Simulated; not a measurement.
# I8Pd4, a composed functional: a self-consistent calculation at fixed positions

Program: an electronic-structure code (development build), plane waves with its own PAW datasets. The cell is a slab in vacuum. It was generated, and needn't be a real material.

## Input

Lengths are in Å, energies in eV and positions fractional. Keys for the starting density, mixing and convergence are left out.

```yaml
crystal:
  lattice:
    - [10.667446, 0.0, 0.0]
    - [-0.558328, 8.988947, 0.0]
    - [0.0, 0.0, 11.70624]
  atoms:
    - { symbol: I, position: [0.902453, 0.091232, 0.096689] }
    - { symbol: I, position: [0.892134, 0.590216, 0.071821] }
    - { symbol: I, position: [0.643693, 0.925188, 0.261932] }
    - { symbol: I, position: [0.606924, 0.432433, 0.25115] }
    - { symbol: I, position: [0.145952, 0.311962, 0.259328] }
    - { symbol: I, position: [0.10131, 0.800944, 0.242669] }
    - { symbol: I, position: [0.36878, 0.726118, 0.055395] }
    - { symbol: I, position: [0.380582, 0.16202, 0.114797] }
    - { symbol: Pd, position: [0.116445, 0.635367, 0.063394] }
    - { symbol: Pd, position: [0.650014, 0.097872, 0.092887] }
    - { symbol: Pd, position: [0.371359, 0.357474, 0.265008] }
    - { symbol: Pd, position: [0.868893, 0.889938, 0.247262] }
kpoints:
  mp_grid: { grid: [2, 2, 1], shift: [0.5, 0.0, 0.0] }
magnetization:
  spin_polarized: false
scf:
  occupations: { method: fermi_dirac }
  lower_state_search: "off"
hamiltonian:
  pseudopotentials: { kind: paw }
  xc: { exchange: { b88: 0.5, pbe: 0.5 }, correlation: pbesol }
basis:
  ecutwfc: 420
```

## Result

- Free energy: -88231.9434 eV per cell, -7352.6619 eV per atom (its zero depends on the PAW datasets)
- Energy extrapolated to zero smearing: -88231.7570 eV per cell
- Valence electrons: 208
- k-points at the start of the run: 2
- Spin: not polarised

Electrons near each atom are the smooth valence density's integral over a sphere (radii in Å: I 1.40, Pd 1.40). The spheres may overlap, only waves up to 11 Å⁻¹ are summed, and the values aren't ionic charges.

| Atom | Electrons |
|---|---|
| I 1 | 15.07 |
| I 2 | 15.13 |
| I 3 | 15.17 |
| I 4 | 15.06 |
| I 5 | 15.14 |
| I 6 | 15.06 |
| I 7 | 15.03 |
| I 8 | 15.04 |
| Pd 9 | 17.24 |
| Pd 10 | 17.10 |
| Pd 11 | 17.38 |
| Pd 12 | 17.31 |

Long-wave Fourier components of the smooth valence density, as the integral over the cell of the density times exp(-iG·r), in electrons:

| h k l | d, Å | Re | Im |
|---|---|---|---|
| 0 0 1 | 11.706 | 83.4 | -149 |
| 1 0 0 | 10.647 | 5.62 | -0.52 |
| 0 1 0 | 8.989 | 9.58 | 3.69 |
| 1 0 1 | 7.877 | 10.3 | -1.82 |
| 1 0 -1 | 7.877 | 6.05 | -0.14 |
| 0 1 1 | 7.130 | -1.64 | 0.74 |
| 0 1 -1 | 7.130 | 11.3 | 21.6 |
| 1 -1 0 | 7.088 | 2.02 | 0.81 |
| 1 1 0 | 6.668 | -4.45 | 66.6 |
| 1 -1 1 | 6.063 | -36.0 | -24.6 |
| 1 -1 -1 | 6.063 | -33.9 | 22.6 |
| 0 0 2 | 5.853 | -44.9 | -69.6 |
| 1 1 1 | 5.794 | 54.9 | 26.5 |
| 1 1 -1 | 5.794 | -50.3 | 15.4 |

This state isn't known to be the ground state.
